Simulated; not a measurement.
# Pd3Sc, PBE: a self-consistent calculation at fixed positions

Program: an electronic-structure code (development build), plane waves with its own PAW datasets. The cell is strained, with displaced atoms. It was generated, and needn't be a real material.

## Input

Lengths are in Å, energies in eV and positions fractional. Keys for the starting density, mixing and convergence are left out.

```yaml
crystal:
  lattice:
    - [3.982438, 0.011734, 0.001815]
    - [0.011734, 4.042512, 0.048891]
    - [0.001815, 0.048891, 3.990707]
  atoms:
    - { symbol: Pd, position: [0.01975, 0.554627, 0.418735] }
    - { symbol: Pd, position: [0.432974, 0.921035, 0.501138] }
    - { symbol: Pd, position: [0.457534, 0.49556, 0.080059] }
    - { symbol: Sc, position: [0.992816, 0.997152, 0.023895] }
kpoints:
  mp_grid: { grid: [5, 5, 5], shift: [0.5, 0.0, 0.5] }
magnetization:
  spin_polarized: false
scf:
  occupations: { method: fermi_dirac }
  lower_state_search: "off"
hamiltonian:
  pseudopotentials: { kind: paw }
  xc: pbe
basis:
  ecutwfc: 420
```

## Result

- Free energy: -23054.2691 eV per cell, -5763.5673 eV per atom (its zero depends on the PAW datasets)
- Energy extrapolated to zero smearing: -23054.2460 eV per cell
- Valence electrons: 65
- k-points at the start of the run: 63
- Spin: not polarised

Electrons near each atom are the smooth valence density's integral over a sphere (radii in Å: Pd 1.40, Sc 1.40). The spheres may overlap, only waves up to 11 Å⁻¹ are summed, and the values aren't ionic charges.

| Atom | Electrons |
|---|---|
| Pd 1 | 17.94 |
| Pd 2 | 17.69 |
| Pd 3 | 17.73 |
| Sc 4 | 9.85 |

Long-wave Fourier components of the smooth valence density, as its integral over the cell times exp(-iG·r), in electrons:

| h k l | d, Å | Re | Im |
|---|---|---|---|
| 0 1 0 | 4.042 | -7.08 | 11.2 |
| 0 0 1 | 3.990 | -6.22 | -14.6 |
| 1 0 0 | 3.982 | -4.61 | -10.8 |
| 0 1 1 | 2.874 | -2.82 | 0.92 |
| 1 1 0 | 2.845 | -0.05 | -0.20 |
| 1 -1 0 | 2.828 | -5.10 | 1.12 |
| 1 0 1 | 2.820 | -4.91 | 2.16 |
| 1 0 -1 | 2.817 | -0.91 | 4.65 |
| 0 1 -1 | 2.805 | -6.09 | -18.1 |
| 1 1 1 | 2.336 | 28.5 | 5.29 |
| 1 -1 -1 | 2.326 | 29.2 | 3.78 |
| 1 1 -1 | 2.297 | 21.2 | 7.11 |
| 1 -1 1 | 2.290 | 28.8 | 2.32 |
| 0 2 0 | 2.021 | 21.5 | 2.10 |

This state isn't known to be the ground state.
